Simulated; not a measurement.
# Sm2Fe4, r2SCAN: a self-consistent calculation at fixed positions

Program: an electronic-structure code (development build), plane waves with its own PAW datasets. The cell matches entry 1523022 of the Crystallography Open Database, at 1.024 times its volume per atom.

## Input

Lengths are in Å, energies in eV and positions fractional. Keys for the starting density, mixing and convergence are left out.

```yaml
crystal:
  lattice:
    - [0.0, 3.88562455, 3.88562455]
    - [3.88562455, 0.0, 3.88562455]
    - [3.88562455, 3.88562455, 0.0]
  atoms:
    - { symbol: Sm, position: [0.0, 0.0, 0.0], spin: 5.0 }
    - { symbol: Sm, position: [0.25, 0.25, 0.25], spin: 5.0 }
    - { symbol: Fe, position: [0.625, 0.625, 0.625], spin: 4.0 }
    - { symbol: Fe, position: [0.125, 0.625, 0.625], spin: 4.0 }
    - { symbol: Fe, position: [0.625, 0.625, 0.125], spin: 4.0 }
    - { symbol: Fe, position: [0.625, 0.125, 0.625], spin: 4.0 }
kpoints:
  mp_grid: { grid: [4, 4, 4], shift: [0.0, 0.0, 0.0] }
magnetization:
  spin_polarized: true
scf:
  occupations: { method: fermi_dirac, width: 0.032 }
hamiltonian:
  pseudopotentials: { kind: paw }
  xc: r2scan
basis:
  ecutwfc: 500
```

## Result

- Free energy: -34458.5740 eV per cell, -5743.0957 eV per atom (its zero depends on the PAW datasets)
- Energy extrapolated to zero smearing: -34458.5560 eV per cell
- Valence electrons: 96
- k-points at the start of the run: 36 (the crystal's symmetry wasn't imposed)
- Spin: collinear
- Total spin moment of the cell: about 2.5 μB

Electrons near each atom are the smooth valence density's integral over a sphere (radii in Å: Sm 1.40, Fe 1.40). The spheres may overlap, only waves up to 11 Å⁻¹ are summed, and the values aren't ionic charges. The spin moments are the program's own, from other spheres that don't overlap.

| Atom | Electrons | Spin moment, μB |
|---|---|---|
| Sm 1 | 13.78 | 5.95 |
| Sm 2 | 13.78 | 5.95 |
| Fe 3 | 15.33 | -2.88 |
| Fe 4 | 15.33 | -2.88 |
| Fe 5 | 15.33 | -2.88 |
| Fe 6 | 15.33 | -2.88 |

Long-wave Fourier components of the smooth valence density, as its integral over the cell times exp(-iG·r), in electrons:

| h k l | d, Å | Re | Im |
|---|---|---|---|
| 0 1 0 | 4.487 | -7.50 | 7.50 |
| 1 0 0 | 4.487 | -7.50 | 7.50 |
| 0 0 1 | 4.487 | -7.50 | 7.50 |
| 1 1 1 | 4.487 | -7.50 | -7.50 |
| 0 1 -1 | 2.748 | 15.9 | 0.00 |
| 1 0 -1 | 2.748 | 15.9 | 0.00 |
| 1 2 1 | 2.748 | 15.9 | 0.00 |
| 1 -1 0 | 2.748 | 15.9 | 0.00 |
| 2 1 1 | 2.748 | 15.9 | 0.00 |
| 1 1 2 | 2.748 | 15.9 | 0.00 |
| 0 2 1 | 2.343 | 20.1 | 20.1 |
| 2 0 1 | 2.343 | 20.1 | 20.1 |
| 1 1 -1 | 2.343 | 20.1 | -20.1 |
| 1 2 0 | 2.343 | 20.1 | 20.1 |

This state isn't known to be the ground state. An open f shell has many self-consistent states, and a run often ends in a higher one.
